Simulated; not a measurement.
# SbSm, HSE06: a self-consistent calculation at fixed positions

Program: an electronic-structure code (development build), plane waves with its own PAW datasets. The cell is a known structure type with other elements put in, at an estimated volume. It was generated, and needn't be a real material.

## Input

Lengths are in Å, energies in eV and positions fractional. Keys for the starting density, mixing and convergence are left out.

```yaml
crystal:
  lattice:
    - [3.499399, 0.0, 0.0]
    - [0.0, 3.499399, 0.0]
    - [0.0, 0.0, 4.196828]
  atoms:
    - { symbol: Sb, position: [0.0, 0.0, 0.0] }
    - { symbol: Sm, position: [0.5, 0.5, 0.5] }
kpoints:
  mp_grid: { grid: [3, 3, 3], shift: [0, 0, 0] }
magnetization:
  spin_polarized: false
scf:
  occupations: { method: gaussian, width: 0.2132 }
hamiltonian:
  pseudopotentials: { kind: paw }
  xc: hse06
basis:
  ecutwfc: 420
```

## Result

The hybrid ran on the mesh above. Its free energy and density were then corrected to a 5×5×4 mesh, by adding the change that a PBE run showed between the two meshes.

- Free energy: -14731.5391 eV per cell, -7365.7696 eV per atom (its zero depends on the PAW datasets)
- Valence electrons: 31
- Spin: not polarised

Electrons near each atom are the smooth valence density's integral over a sphere (radii in Å: Sb 1.40, Sm 1.40). The spheres may overlap, only waves up to 11 Å⁻¹ are summed, and the values aren't ionic charges.

| Atom | Electrons |
|---|---|
| Sb 1 | 13.25 |
| Sm 2 | 13.88 |

Long-wave Fourier components of the smooth valence density, as its integral over the cell times exp(-iG·r), in electrons:

| h k l | d, Å | Re | Im |
|---|---|---|---|
| 0 0 1 | 4.197 | -0.14 | 0.00 |
| 0 1 0 | 3.499 | 0.06 | 0.00 |
| 1 0 0 | 3.499 | 0.06 | 0.00 |
| 0 1 1 | 2.688 | 15.9 | 0.00 |
| 0 1 -1 | 2.688 | 15.9 | 0.00 |
| 1 0 1 | 2.688 | 15.9 | 0.00 |
| 1 0 -1 | 2.688 | 15.9 | 0.00 |
| 1 1 0 | 2.474 | 14.6 | 0.00 |
| 1 -1 0 | 2.474 | 14.6 | 0.00 |
| 1 1 1 | 2.131 | 0.43 | 0.00 |
| 1 1 -1 | 2.131 | 0.43 | 0.00 |
| 1 -1 1 | 2.131 | 0.40 | 0.00 |
| 1 -1 -1 | 2.131 | 0.40 | 0.00 |
| 0 0 2 | 2.098 | 11.7 | 0.00 |

A later search on this cell and these settings reached a lower state, so the state above isn't the ground state.
